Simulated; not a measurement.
# Cl6Ru2, a composed functional: a self-consistent calculation at fixed positions

Program: an electronic-structure code (development build), plane waves with its own PAW datasets. The cell is strained, with displaced atoms. It was generated, and needn't be a real material. It carries a charge of +2 e.

## Input

Lengths are in Å, energies in eV and positions fractional. Keys for the starting density, mixing and convergence are left out.

```yaml
crystal:
  lattice:
    - [6.268389, 0.157858, 0.11761]
    - [-2.997485, 5.075021, -0.027565]
    - [0.108547, 0.033293, 5.759086]
  atoms:
    - { symbol: Cl, position: [0.311394, 0.007939, 0.28638] }
    - { symbol: Cl, position: [0.373687, 0.311029, 0.752397] }
    - { symbol: Cl, position: [0.968822, 0.295021, 0.283519] }
    - { symbol: Cl, position: [0.694036, 0.00685, 0.719632] }
    - { symbol: Cl, position: [0.67792, 0.696794, 0.230308] }
    - { symbol: Cl, position: [0.990594, 0.689927, 0.732974] }
    - { symbol: Ru, position: [0.982037, 0.014207, 0.967608] }
    - { symbol: Ru, position: [0.000145, 0.996827, 0.512431] }
kpoints:
  mp_grid: { grid: [4, 4, 3], shift: [0.5, 0.5, 0.5] }
magnetization:
  spin_polarized: false
scf:
  occupations: { method: fermi_dirac }
  lower_state_search: "off"
hamiltonian:
  pseudopotentials: { kind: paw }
  xc: { exchange: { b88: 0.57, rpw86: 0.43 }, correlation: pbe }
total_charge: 2
basis:
  ecutwfc: 420
```

## Result

- Free energy: -18355.6217 eV per cell, -2294.4527 eV per atom (its zero depends on the PAW datasets)
- Energy extrapolated to zero smearing: -18355.4883 eV per cell
- Valence electrons: 72
- k-points at the start of the run: 24
- Spin: not polarised

Electrons near each atom are the smooth valence density's integral over a sphere (radii in Å: Cl 1.28, Ru 1.40). The spheres may overlap, only waves up to 11 Å⁻¹ are summed, and the values aren't ionic charges.

| Atom | Electrons |
|---|---|
| Cl 1 | 6.05 |
| Cl 2 | 5.97 |
| Cl 3 | 6.11 |
| Cl 4 | 6.16 |
| Cl 5 | 6.01 |
| Cl 6 | 6.20 |
| Ru 7 | 14.81 |
| Ru 8 | 15.22 |

Long-wave Fourier components of the smooth valence density, as the integral over the cell of the density times exp(-iG·r), in electrons:

| h k l | d, Å | Re | Im |
|---|---|---|---|
| 0 0 1 | 5.756 | -3.61 | 3.92 |
| 1 0 0 | 5.475 | 27.1 | 3.93 |
| 1 -1 0 | 5.230 | 28.3 | 0.46 |
| 0 1 0 | 5.149 | 29.5 | -1.46 |
| 1 0 1 | 4.044 | -2.00 | 4.05 |
| 1 -1 1 | 3.921 | 3.16 | 5.71 |
| 1 0 -1 | 3.894 | -0.70 | -0.61 |
| 0 1 1 | 3.857 | -1.74 | 2.43 |
| 1 -1 -1 | 3.822 | -0.34 | -1.02 |
| 0 1 -1 | 3.818 | -2.05 | -2.80 |
| 2 -1 0 | 3.129 | 5.49 | 3.76 |
| 1 1 0 | 3.077 | 11.2 | 1.09 |
| 1 -2 0 | 2.946 | 10.3 | 1.96 |
| 0 0 2 | 2.878 | -0.96 | 2.39 |

This state isn't known to be the ground state.
